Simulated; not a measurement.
# Cs3GaF6, r2SCAN: a self-consistent calculation at fixed positions

Program: an electronic-structure code (development build), plane waves with its own PAW datasets. The cell is strained, with displaced atoms. It was generated, and needn't be a real material.

## Input

Lengths are in Å, energies in eV and positions fractional. Keys for the starting density, mixing and convergence are left out.

```yaml
crystal:
  lattice:
    - [-0.081762, 4.390876, 4.484398]
    - [4.646219, -0.191081, 4.593718]
    - [4.609793, 4.463769, -0.154656]
  atoms:
    - { symbol: Cs, position: [0.759992, 0.741869, 0.758452] }
    - { symbol: Cs, position: [0.258439, 0.250499, 0.242328] }
    - { symbol: Cs, position: [0.009568, 0.999276, 0.980883] }
    - { symbol: Ga, position: [0.496039, 0.490496, 0.507423] }
    - { symbol: F, position: [0.295386, 0.718666, 0.692893] }
    - { symbol: F, position: [0.696666, 0.301105, 0.700242] }
    - { symbol: F, position: [0.705057, 0.290527, 0.299688] }
    - { symbol: F, position: [0.287486, 0.716446, 0.287596] }
    - { symbol: F, position: [0.698601, 0.721101, 0.291497] }
    - { symbol: F, position: [0.305082, 0.294859, 0.710962] }
kpoints:
  mp_grid: { grid: [4, 4, 4], shift: [0.0, 0.0, 0.5] }
magnetization:
  spin_polarized: false
scf:
  occupations: { method: fermi_dirac }
  lower_state_search: "off"
hamiltonian:
  pseudopotentials: { kind: paw }
  xc: r2scan
basis:
  ecutwfc: 500
```

## Result

- Free energy: -25719.0497 eV per cell, -2571.9050 eV per atom (its zero depends on the PAW datasets)
- Energy extrapolated to zero smearing: -25719.0497 eV per cell
- Valence electrons: 82
- k-points at the start of the run: 32
- Spin: not polarised

Electrons near each atom are the smooth valence density's integral over a sphere (radii in Å: Cs 1.40, Ga 1.40, F 0.96). The spheres may overlap, only waves up to 11 Å⁻¹ are summed, and the values aren't ionic charges.

| Atom | Electrons |
|---|---|
| Cs 1 | 6.68 |
| Cs 2 | 6.68 |
| Cs 3 | 6.77 |
| Ga 4 | 13.51 |
| F 5 | 6.75 |
| F 6 | 6.80 |
| F 7 | 6.75 |
| F 8 | 6.75 |
| F 9 | 6.73 |
| F 10 | 6.79 |

Long-wave Fourier components of the smooth valence density, as its integral over the cell times exp(-iG·r), in electrons:

| h k l | d, Å | Re | Im |
|---|---|---|---|
| 0 1 0 | 5.444 | -14.7 | -0.14 |
| 0 0 1 | 5.386 | -15.6 | 0.98 |
| 1 0 0 | 5.270 | -16.6 | -0.75 |
| 1 1 1 | 5.146 | -16.8 | 0.19 |
| 0 1 1 | 4.668 | 20.1 | -0.32 |
| 1 1 0 | 4.610 | 20.1 | 1.15 |
| 1 0 1 | 4.516 | 20.1 | -0.18 |
| 0 1 -1 | 3.324 | 11.4 | 1.51 |
| 1 0 -1 | 3.298 | 12.4 | 0.03 |
| 1 -1 0 | 3.289 | 11.5 | -1.99 |
| 1 2 1 | 3.262 | 11.3 | 2.34 |
| 1 1 2 | 3.204 | 11.7 | -1.44 |
| 2 1 1 | 3.137 | 11.7 | -0.17 |
| 0 2 1 | 2.831 | -3.35 | -0.12 |

This state isn't known to be the ground state.
